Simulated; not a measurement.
# Si8La4Li4, a composed functional: a self-consistent calculation at fixed positions

Program: an electronic-structure code (development build), plane waves with its own PAW datasets. The cell is disordered. It was generated, and needn't be a real material.

## Input

Lengths are in Å, energies in eV and positions fractional. Keys for the starting density, mixing and convergence are left out.

```yaml
crystal:
  lattice:
    - [6.186536, 0.588066, -0.296359]
    - [1.203021, 8.126212, 0.028683]
    - [-0.502514, 0.436921, 7.126004]
  atoms:
    - { symbol: Si, position: [0.72843, 0.618689, 0.247981] }
    - { symbol: Si, position: [0.084513, 0.245077, 0.029093] }
    - { symbol: Si, position: [0.350396, 0.593747, 0.222139] }
    - { symbol: Si, position: [0.248727, 0.341166, 0.306291] }
    - { symbol: Si, position: [0.412221, 0.440728, 0.69575] }
    - { symbol: Si, position: [0.186369, 0.900814, 0.255625] }
    - { symbol: Si, position: [0.227388, 0.93084, 0.579201] }
    - { symbol: Si, position: [0.019862, 0.734167, 0.445118] }
    - { symbol: La, position: [0.757308, 0.124978, 0.303751] }
    - { symbol: La, position: [0.950835, 0.401565, 0.607765] }
    - { symbol: La, position: [0.444432, 0.947394, 0.960593] }
    - { symbol: La, position: [0.990506, 0.72434, 0.910856] }
    - { symbol: Li, position: [0.510596, 0.675625, 0.521982] }
    - { symbol: Li, position: [0.605595, 0.43293, 0.015949] }
    - { symbol: Li, position: [0.431791, 0.156315, 0.594332] }
    - { symbol: Li, position: [0.76404, 0.160852, 0.851806] }
kpoints:
  mp_grid: { grid: [3, 3, 3], shift: [0.0, 0.0, 0.5] }
magnetization:
  spin_polarized: false
scf:
  occupations: { method: fermi_dirac }
  lower_state_search: "off"
hamiltonian:
  pseudopotentials: { kind: paw }
  xc: { exchange: r2scan, correlation: pbe }
basis:
  ecutwfc: 500
```

## Result

- Free energy: -30988.4136 eV per cell, -1936.7759 eV per atom (its zero depends on the PAW datasets)
- Energy extrapolated to zero smearing: -30988.2551 eV per cell
- Valence electrons: 88
- k-points at the start of the run: 14
- Spin: not polarised

Electrons near each atom are the smooth valence density's integral over a sphere (radii in Å: Si 1.40, La 1.40, Li 1.40). The spheres may overlap, only waves up to 11 Å⁻¹ are summed, and the values aren't ionic charges.

| Atom | Electrons |
|---|---|
| Si 1 | 3.34 |
| Si 2 | 3.22 |
| Si 3 | 3.47 |
| Si 4 | 3.34 |
| Si 5 | 3.09 |
| Si 6 | 3.56 |
| Si 7 | 3.40 |
| Si 8 | 3.33 |
| La 9 | 8.23 |
| La 10 | 8.30 |
| La 11 | 8.31 |
| La 12 | 8.18 |
| Li 13 | 3.04 |
| Li 14 | 2.87 |
| Li 15 | 2.99 |
| Li 16 | 2.80 |

Long-wave Fourier components of the smooth valence density, as the integral over the cell of the density times exp(-iG·r), in electrons:

| h k l | d, Å | Re | Im |
|---|---|---|---|
| 0 1 0 | 7.949 | 0.79 | 0.36 |
| 0 0 1 | 7.088 | 1.28 | -1.88 |
| 1 0 0 | 5.991 | 4.41 | -0.10 |
| 0 1 1 | 5.523 | 5.90 | 2.70 |
| 1 1 0 | 5.479 | -0.25 | 0.00 |
| 0 1 -1 | 5.085 | 7.12 | 9.70 |
| 1 0 -1 | 4.896 | -6.14 | -2.68 |
| 1 1 -1 | 4.466 | -4.39 | 9.33 |
| 1 0 1 | 4.311 | -0.66 | 2.19 |
| 1 -1 0 | 4.301 | -11.8 | -2.74 |
| 1 1 1 | 4.214 | 0.14 | -5.11 |
| 0 2 0 | 3.975 | -0.94 | -0.30 |
| 1 -1 -1 | 3.923 | -6.31 | 0.42 |
| 1 2 0 | 3.768 | -0.07 | 0.62 |

This state isn't known to be the ground state.
